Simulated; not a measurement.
# Ni4Si4Sn4, a composed functional: a self-consistent calculation at fixed positions

Program: an electronic-structure code (development build), plane waves with its own PAW datasets. The cell is a known structure type with other elements put in, then strained and with its atoms displaced. It was generated, and needn't be a real material.

## Input

Lengths are in Å, energies in eV and positions fractional. Keys for the starting density, mixing and convergence are left out.

```yaml
crystal:
  lattice:
    - [6.592059, 0.02676, 0.025848]
    - [0.016745, 4.196419, -0.148991]
    - [0.027805, -0.25612, 7.071719]
  atoms:
    - { symbol: Ni, position: [0.185453, 0.208706, 0.088271] }
    - { symbol: Ni, position: [0.319241, 0.738603, 0.587877] }
    - { symbol: Ni, position: [0.737833, 0.251979, 0.394881] }
    - { symbol: Ni, position: [0.827822, 0.730234, 0.924322] }
    - { symbol: Si, position: [0.993146, 0.209015, 0.71281] }
    - { symbol: Si, position: [0.536315, 0.78151, 0.197991] }
    - { symbol: Si, position: [0.476123, 0.304281, 0.804901] }
    - { symbol: Si, position: [0.994284, 0.750103, 0.347994] }
    - { symbol: Sn, position: [0.322934, 0.216828, 0.41606] }
    - { symbol: Sn, position: [0.201118, 0.748409, 0.905711] }
    - { symbol: Sn, position: [0.765243, 0.241061, 0.084051] }
    - { symbol: Sn, position: [0.688658, 0.765354, 0.594519] }
kpoints:
  mp_grid: { grid: [3, 4, 3], shift: [0.0, 0.5, 0.0] }
magnetization:
  spin_polarized: false
scf:
  occupations: { method: gaussian, width: 0.1044 }
  lower_state_search: "off"
hamiltonian:
  pseudopotentials: { kind: paw }
  xc: { exchange: r2scan, correlation: pbesol }
basis:
  ecutwfc: 500
```

## Result

- Free energy: -50147.4674 eV per cell, -4178.9556 eV per atom (its zero depends on the PAW datasets)
- Energy extrapolated to zero smearing: -50147.4533 eV per cell
- Valence electrons: 144
- k-points at the start of the run: 18
- Spin: not polarised

Electrons near each atom are the smooth valence density's integral over a sphere (radii in Å: Ni 1.38, Si 1.40, Sn 1.40). The spheres may overlap, only waves up to 11 Å⁻¹ are summed, and the values aren't ionic charges.

| Atom | Electrons |
|---|---|
| Ni 1 | 17.81 |
| Ni 2 | 18.06 |
| Ni 3 | 18.03 |
| Ni 4 | 17.96 |
| Si 5 | 3.10 |
| Si 6 | 3.24 |
| Si 7 | 3.18 |
| Si 8 | 3.10 |
| Sn 9 | 12.49 |
| Sn 10 | 12.64 |
| Sn 11 | 12.69 |
| Sn 12 | 12.53 |

Long-wave Fourier components of the smooth valence density, as its integral over the cell times exp(-iG·r), in electrons:

| h k l | d, Å | Re | Im |
|---|---|---|---|
| 0 0 1 | 7.058 | 1.21 | -0.84 |
| 1 0 0 | 6.592 | 1.15 | 2.25 |
| 1 0 1 | 4.838 | 31.3 | -0.21 |
| 1 0 -1 | 4.798 | 21.8 | 1.49 |
| 0 1 0 | 4.188 | 4.61 | 0.73 |
| 0 1 -1 | 3.721 | 46.0 | 3.85 |
| 1 1 0 | 3.549 | 3.42 | -5.76 |
| 0 0 2 | 3.529 | 37.0 | 0.72 |
| 1 -1 0 | 3.522 | -2.31 | -3.08 |
| 0 1 1 | 3.494 | -44.2 | -5.05 |
| 2 0 0 | 3.296 | -63.5 | 7.73 |
| 1 1 -1 | 3.245 | -12.3 | 3.39 |
| 1 -1 1 | 3.236 | 15.1 | -8.16 |
| 1 0 2 | 3.122 | -15.4 | 5.89 |

This state isn't known to be the ground state.
